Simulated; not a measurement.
# Pd2O2, r2SCAN: a self-consistent calculation at fixed positions

Program: an electronic-structure code (development build), plane waves with its own PAW datasets. The cell is a known structure type with other elements put in, at an estimated volume. It was generated, and needn't be a real material.

## Input

Lengths are in Å, energies in eV and positions fractional. Keys for the starting density, mixing and convergence are left out.

```yaml
crystal:
  lattice:
    - [2.23378076, 2.23378076, 0.0]
    - [-2.23378076, 2.23378076, 0.0]
    - [0.0, 0.0, 4.46756152]
  atoms:
    - { symbol: Pd, position: [0.0, 0.0, 0.0], spin: 2.0 }
    - { symbol: Pd, position: [0.5, 0.5, 0.5], spin: -2.0 }
    - { symbol: O, position: [0.0, 0.0, 0.5] }
    - { symbol: O, position: [0.5, 0.5, 0.0] }
kpoints:
  mp_grid: { grid: [6, 6, 4], shift: [0.0, 0.0, 0.5] }
magnetization:
  spin_polarized: true
scf:
  occupations: { method: fermi_dirac, width: 0.0265 }
hamiltonian:
  pseudopotentials: { kind: paw }
  xc: r2scan
basis:
  ecutwfc: 500
```

## Result

- Free energy: -15103.8503 eV per cell, -3775.9626 eV per atom (its zero depends on the PAW datasets)
- Energy extrapolated to zero smearing: -15103.8481 eV per cell
- Valence electrons: 48
- k-points at the start of the run: 20
- Spin: collinear
- Total spin moment of the cell: about 0.0 μB

Electrons near each atom are the smooth valence density's integral over a sphere (radii in Å: Pd 1.40, O 0.95). The spheres may overlap, only waves up to 11 Å⁻¹ are summed, and the values aren't ionic charges. The spin moments are the program's own, from other spheres that don't overlap.

| Atom | Electrons | Spin moment, μB |
|---|---|---|
| Pd 1 | 17.21 | 0.05 |
| Pd 2 | 17.21 | -0.05 |
| O 3 | 5.59 | -0.02 |
| O 4 | 5.59 | 0.02 |

Long-wave Fourier components of the smooth valence density, as the integral over the cell of the density times exp(-iG·r), in electrons:

| h k l | d, Å | Re | Im |
|---|---|---|---|
| 0 1 1 | 2.579 | 12.5 | 0.00 |
| 0 1 -1 | 2.579 | 12.5 | 0.00 |
| 1 0 1 | 2.579 | 12.5 | 0.00 |
| 1 0 -1 | 2.579 | 12.5 | 0.00 |
| 0 0 2 | 2.234 | 24.1 | 0.00 |
| 1 1 0 | 2.234 | 24.2 | 0.00 |
| 1 -1 0 | 2.234 | 24.2 | 0.00 |
| 0 2 0 | 1.579 | 13.6 | 0.00 |
| 1 1 2 | 1.579 | 13.6 | 0.00 |
| 1 1 -2 | 1.579 | 13.6 | 0.00 |
| 1 -1 2 | 1.579 | 13.6 | 0.00 |
| 1 -1 -2 | 1.579 | 13.6 | 0.00 |
| 2 0 0 | 1.579 | 13.6 | 0.00 |
| 0 1 3 | 1.347 | 3.50 | 0.00 |

This state isn't known to be the ground state.
